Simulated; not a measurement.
# La2Ru2As2O2, r2SCAN: a self-consistent calculation at fixed positions

Program: an electronic-structure code (development build), plane waves with its own PAW datasets. The cell is a known structure type with other elements put in, then strained and with its atoms displaced. It was generated, and needn't be a real material.

## Input

Lengths are in Å, energies in eV and positions fractional. Keys for the starting density, mixing and convergence are left out.

```yaml
crystal:
  lattice:
    - [4.134011, -0.097246, 0.04875]
    - [-0.097246, 4.061446, -0.003457]
    - [0.097746, -0.006931, 8.511158]
  atoms:
    - { symbol: La, position: [0.195069, 0.202496, 0.165083] }
    - { symbol: La, position: [0.725798, 0.769773, 0.871085] }
    - { symbol: Ru, position: [0.755756, 0.24679, 0.485176] }
    - { symbol: Ru, position: [0.233387, 0.741259, 0.512909] }
    - { symbol: As, position: [0.23101, 0.207858, 0.695952] }
    - { symbol: As, position: [0.716803, 0.730632, 0.341357] }
    - { symbol: O, position: [0.783552, 0.205153, 0.995654] }
    - { symbol: O, position: [0.28427, 0.694216, 0.003731] }
kpoints:
  mp_grid: { grid: [4, 5, 2], shift: [0.5, 0.5, 0.5] }
magnetization:
  spin_polarized: false
scf:
  occupations: { method: fermi_dirac }
  lower_state_search: "off"
hamiltonian:
  pseudopotentials: { kind: paw }
  xc: r2scan
basis:
  ecutwfc: 500
```

## Result

- Free energy: -35186.2526 eV per cell, -4398.2816 eV per atom (its zero depends on the PAW datasets)
- Energy extrapolated to zero smearing: -35186.2040 eV per cell
- Valence electrons: 96
- k-points at the start of the run: 20
- Spin: not polarised

Electrons near each atom are the smooth valence density's integral over a sphere (radii in Å: La 1.40, Ru 1.40, As 1.40, O 0.95). The spheres may overlap, only waves up to 11 Å⁻¹ are summed, and the values aren't ionic charges.

| Atom | Electrons |
|---|---|
| La 1 | 8.24 |
| La 2 | 8.52 |
| Ru 3 | 15.24 |
| Ru 4 | 15.19 |
| As 5 | 14.19 |
| As 6 | 14.57 |
| O 7 | 5.79 |
| O 8 | 5.74 |

Long-wave Fourier components of the smooth valence density, as its integral over the cell times exp(-iG·r), in electrons:

| h k l | d, Å | Re | Im |
|---|---|---|---|
| 0 0 1 | 8.509 | -19.1 | 0.03 |
| 0 0 2 | 4.255 | 17.2 | 4.64 |
| 1 0 0 | 4.130 | 1.79 | 0.24 |
| 0 1 0 | 4.058 | 3.44 | 0.48 |
| 1 0 1 | 3.750 | 13.0 | -0.04 |
| 1 0 -1 | 3.682 | -13.8 | -2.34 |
| 0 1 -1 | 3.664 | -8.57 | -4.48 |
| 0 1 1 | 3.662 | 10.7 | 1.62 |
| 1 0 2 | 2.998 | -25.7 | 0.92 |
| 1 -1 0 | 2.966 | 0.67 | 5.35 |
| 0 1 -2 | 2.938 | 15.6 | 7.88 |
| 0 1 2 | 2.935 | -21.0 | 1.92 |
| 1 0 -2 | 2.929 | 26.3 | 9.47 |
| 0 0 3 | 2.837 | 2.64 | -4.58 |

This state isn't known to be the ground state.
